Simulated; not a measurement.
# Ho4Rb2Cu2S8, a composed functional: a self-consistent calculation at fixed positions

Program: an electronic-structure code (development build), plane waves with its own PAW datasets. The cell is a known structure type with other elements put in, at an estimated volume. It was generated, and needn't be a real material.

## Input

Lengths are in Å, energies in eV and positions fractional. Keys for the starting density, mixing and convergence are left out.

```yaml
crystal:
  lattice:
    - [3.973056, 0.0, 0.0]
    - [1.986528, -6.803474, 0.0]
    - [0.0, 0.0, -13.711262]
  atoms:
    - { symbol: Ho, position: [0.36584, 0.26832, 0.93801] }
    - { symbol: Ho, position: [0.63416, 0.73168, 0.43801] }
    - { symbol: Ho, position: [0.63416, 0.73168, 0.06199] }
    - { symbol: Ho, position: [0.36584, 0.26832, 0.56199] }
    - { symbol: Rb, position: [0.10763, 0.78474, 0.75] }
    - { symbol: Rb, position: [0.89237, 0.21526, 0.25] }
    - { symbol: Cu, position: [0.83481, 0.33038, 0.75] }
    - { symbol: Cu, position: [0.16519, 0.66962, 0.25] }
    - { symbol: S, position: [0.42618, 0.14764, 0.75] }
    - { symbol: S, position: [0.57382, 0.85236, 0.25] }
    - { symbol: S, position: [0.26137, 0.47726, 0.39046] }
    - { symbol: S, position: [0.73863, 0.52274, 0.89046] }
    - { symbol: S, position: [0.73863, 0.52274, 0.60954] }
    - { symbol: S, position: [0.26137, 0.47726, 0.10954] }
    - { symbol: S, position: [0.0, 0.0, 0.0] }
    - { symbol: S, position: [0.0, 0.0, 0.5] }
kpoints:
  mp_grid: { grid: [5, 3, 2], shift: [0.5, 0.5, 0.0] }
magnetization:
  spin_polarized: false
scf:
  occupations: { method: gaussian, width: 0.2315 }
  lower_state_search: "off"
hamiltonian:
  pseudopotentials: { kind: paw }
  xc:
    exchange: { pbe: { weight: 1.0, kappa: 0.759, mu: 0.2513 } }
    correlation: lyp
basis:
  ecutwfc: 420
```

## Result

- Free energy: -72520.3505 eV per cell, -4532.5219 eV per atom (its zero depends on the PAW datasets)
- Energy extrapolated to zero smearing: -72519.2799 eV per cell
- Valence electrons: 188
- k-points at the start of the run: 16
- Spin: not polarised

Electrons near each atom are the smooth valence density's integral over a sphere (radii in Å: Ho 1.40, Rb 1.40, Cu 1.40, S 1.32). The spheres may overlap, only waves up to 11 Å⁻¹ are summed, and the values aren't ionic charges.

| Atom | Electrons |
|---|---|
| Ho 1 | 18.93 |
| Ho 2 | 18.93 |
| Ho 3 | 18.93 |
| Ho 4 | 18.93 |
| Rb 5 | 7.51 |
| Rb 6 | 7.51 |
| Cu 7 | 18.71 |
| Cu 8 | 18.71 |
| S 9 | 5.46 |
| S 10 | 5.46 |
| S 11 | 5.46 |
| S 12 | 5.46 |
| S 13 | 5.46 |
| S 14 | 5.46 |
| S 15 | 5.36 |
| S 16 | 5.36 |

Long-wave Fourier components of the smooth valence density, as its integral over the cell times exp(-iG·r), in electrons:

| h k l | d, Å | Re | Im |
|---|---|---|---|
| 0 0 2 | 6.856 | 6.96 | 0.00 |
| 0 1 0 | 6.803 | -26.6 | 0.00 |
| 0 1 1 | 6.095 | 50.7 | 0.00 |
| 0 1 -1 | 6.095 | -50.7 | 0.00 |
| 0 1 2 | 4.829 | 8.15 | 0.00 |
| 0 1 -2 | 4.829 | 8.15 | 0.00 |
| 1 0 0 | 3.814 | -16.9 | 0.00 |
| 1 1 0 | 3.814 | -16.9 | 0.00 |
| 0 1 3 | 3.794 | 31.6 | 0.00 |
| 0 1 -3 | 3.794 | -31.6 | 0.00 |
| 1 0 1 | 3.674 | -9.08 | 0.00 |
| 1 0 -1 | 3.674 | 9.08 | 0.00 |
| 1 1 1 | 3.674 | 9.08 | 0.00 |
| 1 1 -1 | 3.674 | -9.08 | 0.00 |

This state isn't known to be the ground state.
